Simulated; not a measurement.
# Sb2Te2I2, a composed functional: a self-consistent calculation at fixed positions

Program: an electronic-structure code (development build), plane waves with its own PAW datasets. The cell is strained, with displaced atoms. It was generated, and needn't be a real material.

## Input

Lengths are in Å, energies in eV and positions fractional. Keys for the starting density, mixing and convergence are left out.

```yaml
crystal:
  lattice:
    - [7.798302, 0.173021, -0.054059]
    - [0.529722, 6.281435, 3.735682]
    - [-1.264983, -1.08885, 3.737806]
  atoms:
    - { symbol: Sb, position: [0.775078, 0.512868, 0.590004] }
    - { symbol: Sb, position: [0.237505, 0.490259, 0.374733] }
    - { symbol: Te, position: [0.116332, 0.252897, 0.95616] }
    - { symbol: Te, position: [0.89096, 0.754079, 0.068856] }
    - { symbol: I, position: [0.636021, 0.180567, 0.256434] }
    - { symbol: I, position: [0.376479, 0.782357, 0.773824] }
kpoints:
  mp_grid: { grid: [3, 3, 5], shift: [0.5, 0.0, 0.5] }
magnetization:
  spin_polarized: false
scf:
  occupations: { method: cold, width: 0.1014 }
  lower_state_search: "off"
hamiltonian:
  pseudopotentials: { kind: paw }
  xc:
    exchange: { pbe: { weight: 1.0, kappa: 0.653, mu: 0.1837 } }
    correlation: pbe
basis:
  ecutwfc: 420
```

## Result

- Free energy: -41745.0446 eV per cell, -6957.5074 eV per atom (its zero depends on the PAW datasets)
- Energy extrapolated to zero smearing: -41745.0446 eV per cell
- Valence electrons: 96
- k-points at the start of the run: 23
- Spin: not polarised

Electrons near each atom are the smooth valence density's integral over a sphere (radii in Å: Sb 1.40, Te 1.40, I 1.40). The spheres may overlap, only waves up to 11 Å⁻¹ are summed, and the values aren't ionic charges.

| Atom | Electrons |
|---|---|
| Sb 1 | 12.92 |
| Sb 2 | 12.95 |
| Te 3 | 14.09 |
| Te 4 | 14.05 |
| I 5 | 15.03 |
| I 6 | 15.05 |

Long-wave Fourier components of the smooth valence density, as its integral over the cell times exp(-iG·r), in electrons:

| h k l | d, Å | Re | Im |
|---|---|---|---|
| 1 0 0 | 7.280 | 3.82 | 0.21 |
| 0 1 0 | 7.052 | -16.8 | 1.33 |
| 1 1 0 | 5.558 | -8.24 | 2.07 |
| 1 -1 0 | 4.684 | -8.93 | 3.80 |
| 1 0 -1 | 3.937 | 3.40 | -2.11 |
| 0 0 1 | 3.745 | 6.01 | -3.50 |
| 1 -1 -1 | 3.735 | 16.1 | 2.64 |
| 0 1 1 | 3.730 | 0.53 | 0.24 |
| 2 0 0 | 3.640 | -17.6 | 1.48 |
| 0 2 0 | 3.526 | -19.5 | -3.74 |
| 2 1 0 | 3.484 | -24.1 | -1.09 |
| 1 2 0 | 3.408 | 10.9 | 4.99 |
| 2 0 -1 | 3.236 | 34.0 | -2.93 |
| 1 1 -1 | 3.202 | -43.8 | -2.32 |

This state isn't known to be the ground state.
